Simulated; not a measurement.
# Hg4La4Cs4Se12, r2SCAN: a self-consistent calculation at fixed positions

Program: an electronic-structure code (development build), plane waves with its own PAW datasets. The cell is a slab in vacuum. It was generated, and needn't be a real material.

## Input

Lengths are in Å, energies in eV and positions fractional. Keys for the starting density, mixing and convergence are left out.

```yaml
crystal:
  lattice:
    - [4.476675, 0.0, 0.0]
    - [0.071484, -11.566337, 0.0]
    - [0.0, 0.0, 31.16564742]
  atoms:
    - { symbol: Hg, position: [0.820419, 0.746328, 0.43036072] }
    - { symbol: Hg, position: [0.321818, 0.752523, 0.68793176] }
    - { symbol: Hg, position: [0.84621, 0.250809, 0.38667639] }
    - { symbol: Hg, position: [0.303588, 0.247001, 0.64203597] }
    - { symbol: La, position: [0.326977, 0.008723, 0.41104704] }
    - { symbol: La, position: [0.796463, 0.01431, 0.66212578] }
    - { symbol: La, position: [0.306932, 0.503059, 0.40454744] }
    - { symbol: La, position: [0.812505, 0.503447, 0.65942316] }
    - { symbol: Cs, position: [0.815042, 0.757906, 0.28404351] }
    - { symbol: Cs, position: [0.318045, 0.74965, 0.53944855] }
    - { symbol: Cs, position: [0.324038, 0.252941, 0.27273619] }
    - { symbol: Cs, position: [0.819275, 0.26206, 0.53334757] }
    - { symbol: Se, position: [0.814999, 0.953569, 0.47396062] }
    - { symbol: Se, position: [0.313324, 0.951832, 0.7258098] }
    - { symbol: Se, position: [0.823563, 0.444177, 0.34369268] }
    - { symbol: Se, position: [0.339672, 0.445981, 0.59794735] }
    - { symbol: Se, position: [0.818305, 0.056464, 0.34358146] }
    - { symbol: Se, position: [0.336823, 0.053228, 0.5982112] }
    - { symbol: Se, position: [0.830166, 0.554954, 0.47001832] }
    - { symbol: Se, position: [0.326712, 0.553873, 0.72726381] }
    - { symbol: Se, position: [0.329069, 0.749171, 0.37534716] }
    - { symbol: Se, position: [0.829677, 0.755383, 0.6318214] }
    - { symbol: Se, position: [0.309088, 0.248299, 0.437949] }
    - { symbol: Se, position: [0.824771, 0.259543, 0.69573923] }
kpoints:
  mp_grid: { grid: [4, 2, 1], shift: [0.0, 0.5, 0.0] }
magnetization:
  spin_polarized: false
scf:
  occupations: { method: cold, width: 0.1092 }
  lower_state_search: "off"
hamiltonian:
  pseudopotentials: { kind: paw }
  xc: r2scan
efield:
  axis: 3
  dipole_correction: true
basis:
  ecutwfc: 500
```

## Result

- Free energy: -168882.9717 eV per cell, -7036.7905 eV per atom (its zero depends on the PAW datasets)
- Energy extrapolated to zero smearing: -168882.9728 eV per cell
- Valence electrons: 352
- k-points at the start of the run: 4
- Spin: not polarised

Electrons near each atom are the smooth valence density's integral over a sphere (radii in Å: Hg 1.40, La 1.40, Cs 1.40, Se 1.40). The spheres may overlap, only waves up to 11 Å⁻¹ are summed, and the values aren't ionic charges.

| Atom | Electrons |
|---|---|
| Hg 1 | 18.58 |
| Hg 2 | 18.57 |
| Hg 3 | 18.65 |
| Hg 4 | 18.60 |
| La 5 | 8.12 |
| La 6 | 8.12 |
| La 7 | 8.12 |
| La 8 | 8.11 |
| Cs 9 | 6.67 |
| Cs 10 | 6.68 |
| Cs 11 | 6.66 |
| Cs 12 | 6.68 |
| Se 13 | 15.00 |
| Se 14 | 14.97 |
| Se 15 | 15.10 |
| Se 16 | 15.08 |
| Se 17 | 15.06 |
| Se 18 | 15.07 |
| Se 19 | 15.07 |
| Se 20 | 14.92 |
| Se 21 | 15.08 |
| Se 22 | 15.06 |
| Se 23 | 15.11 |
| Se 24 | 14.98 |

Long-wave Fourier components of the smooth valence density, as its integral over the cell times exp(-iG·r), in electrons:

| h k l | d, Å | Re | Im |
|---|---|---|---|
| 0 0 1 | 31.166 | -225 | 33.0 |
| 0 0 2 | 15.583 | -8.48 | 2.61 |
| 0 1 0 | 11.566 | -0.16 | -2.43 |
| 0 1 1 | 10.844 | -9.98 | 4.25 |
| 0 1 -1 | 10.844 | 10.0 | 2.55 |
| 0 0 3 | 10.389 | 114 | -70.5 |
| 0 1 2 | 9.287 | -0.72 | -1.21 |
| 0 1 -2 | 9.287 | 1.17 | 2.02 |
| 0 0 4 | 7.791 | -65.0 | 83.9 |
| 0 1 3 | 7.729 | 17.8 | -13.1 |
| 0 1 -3 | 7.729 | -18.9 | -15.6 |
| 0 1 4 | 6.462 | -16.7 | 26.2 |
| 0 1 -4 | 6.462 | 19.5 | 25.2 |
| 0 0 5 | 6.233 | 3.63 | -34.2 |

This state isn't known to be the ground state.
